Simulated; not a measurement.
# Tm8Tl16, a composed functional: a self-consistent calculation at fixed positions

Program: an electronic-structure code (development build), plane waves with its own PAW datasets. The cell is disordered. It was generated, and needn't be a real material.

## Input

Lengths are in Å, energies in eV and positions fractional. Keys for the starting density, mixing and convergence are left out.

```yaml
crystal:
  lattice:
    - [8.132812, -0.506327, 0.001996]
    - [0.015156, 9.665348, -1.176975]
    - [1.307599, -0.536354, 8.594359]
  atoms:
    - { symbol: Tm, position: [0.35565, 0.922858, 0.735205] }
    - { symbol: Tm, position: [0.728752, 0.366204, 0.622169] }
    - { symbol: Tm, position: [0.27771, 0.071697, 0.179079] }
    - { symbol: Tm, position: [0.304448, 0.365028, 0.851961] }
    - { symbol: Tm, position: [0.759217, 0.751047, 0.332195] }
    - { symbol: Tm, position: [0.093977, 0.556261, 0.656037] }
    - { symbol: Tm, position: [0.019288, 0.144633, 0.672601] }
    - { symbol: Tm, position: [0.620987, 0.180563, 0.924006] }
    - { symbol: Tl, position: [0.42577, 0.602868, 0.110127] }
    - { symbol: Tl, position: [0.996153, 0.951946, 0.930132] }
    - { symbol: Tl, position: [0.615291, 0.91578, 0.08657] }
    - { symbol: Tl, position: [0.307588, 0.300885, 0.48028] }
    - { symbol: Tl, position: [0.634069, 0.049581, 0.501979] }
    - { symbol: Tl, position: [0.754042, 0.899747, 0.716039] }
    - { symbol: Tl, position: [0.063044, 0.828747, 0.518217] }
    - { symbol: Tl, position: [0.91194, 0.409126, 0.932169] }
    - { symbol: Tl, position: [0.959046, 0.217946, 0.135115] }
    - { symbol: Tl, position: [0.393523, 0.846063, 0.353415] }
    - { symbol: Tl, position: [0.017606, 0.511256, 0.240824] }
    - { symbol: Tl, position: [0.623249, 0.24305, 0.29071] }
    - { symbol: Tl, position: [0.818674, 0.687788, 0.928503] }
    - { symbol: Tl, position: [0.434684, 0.575008, 0.431842] }
    - { symbol: Tl, position: [0.161579, 0.722431, 0.99905] }
    - { symbol: Tl, position: [0.548368, 0.651422, 0.73347] }
kpoints:
  mp_grid: { grid: [3, 2, 2], shift: [0.5, 0.5, 0.0] }
magnetization:
  spin_polarized: false
scf:
  occupations: { method: gaussian, width: 0.0535 }
  lower_state_search: "off"
hamiltonian:
  pseudopotentials: { kind: paw }
  xc: { exchange: { rpbe: 0.88, b88: 0.12 }, correlation: lyp }
basis:
  ecutwfc: 420
```

## Result

- Free energy: -286475.9311 eV per cell, -11936.4971 eV per atom (its zero depends on the PAW datasets)
- Energy extrapolated to zero smearing: -286475.8205 eV per cell
- Valence electrons: 392
- k-points at the start of the run: 6
- Spin: not polarised

Electrons near each atom are the smooth valence density's integral over a sphere (radii in Å: Tm 1.40, Tl 1.40). The spheres may overlap, only waves up to 11 Å⁻¹ are summed, and the values aren't ionic charges.

| Atom | Electrons |
|---|---|
| Tm 1 | 20.92 |
| Tm 2 | 20.92 |
| Tm 3 | 20.89 |
| Tm 4 | 20.90 |
| Tm 5 | 20.92 |
| Tm 6 | 20.93 |
| Tm 7 | 20.94 |
| Tm 8 | 20.94 |
| Tl 9 | 11.42 |
| Tl 10 | 11.52 |
| Tl 11 | 11.49 |
| Tl 12 | 11.47 |
| Tl 13 | 11.49 |
| Tl 14 | 11.56 |
| Tl 15 | 11.50 |
| Tl 16 | 11.57 |
| Tl 17 | 11.46 |
| Tl 18 | 11.55 |
| Tl 19 | 11.37 |
| Tl 20 | 11.46 |
| Tl 21 | 11.52 |
| Tl 22 | 11.49 |
| Tl 23 | 11.43 |
| Tl 24 | 11.46 |

Long-wave Fourier components of the smooth valence density, as its integral over the cell times exp(-iG·r), in electrons:

| h k l | d, Å | Re | Im |
|---|---|---|---|
| 0 1 0 | 9.572 | 11.0 | -1.39 |
| 0 0 1 | 8.476 | 2.79 | 40.9 |
| 1 0 0 | 8.047 | -6.04 | 0.75 |
| 0 1 -1 | 6.974 | -8.04 | -2.09 |
| 1 0 1 | 6.313 | 6.96 | 15.5 |
| 1 -1 0 | 6.263 | -18.4 | 5.15 |
| 1 1 0 | 6.061 | -15.3 | 2.05 |
| 0 1 1 | 5.862 | 27.3 | -20.2 |
| 1 -1 1 | 5.692 | -13.6 | -10.3 |
| 1 0 -1 | 5.452 | 1.25 | -23.5 |
| 1 1 1 | 4.930 | -16.1 | 26.9 |
| 1 1 -1 | 4.930 | 2.86 | -14.9 |
| 0 2 0 | 4.786 | -12.3 | 0.32 |
| 1 -1 -1 | 4.566 | 4.93 | 6.68 |

This state isn't known to be the ground state.
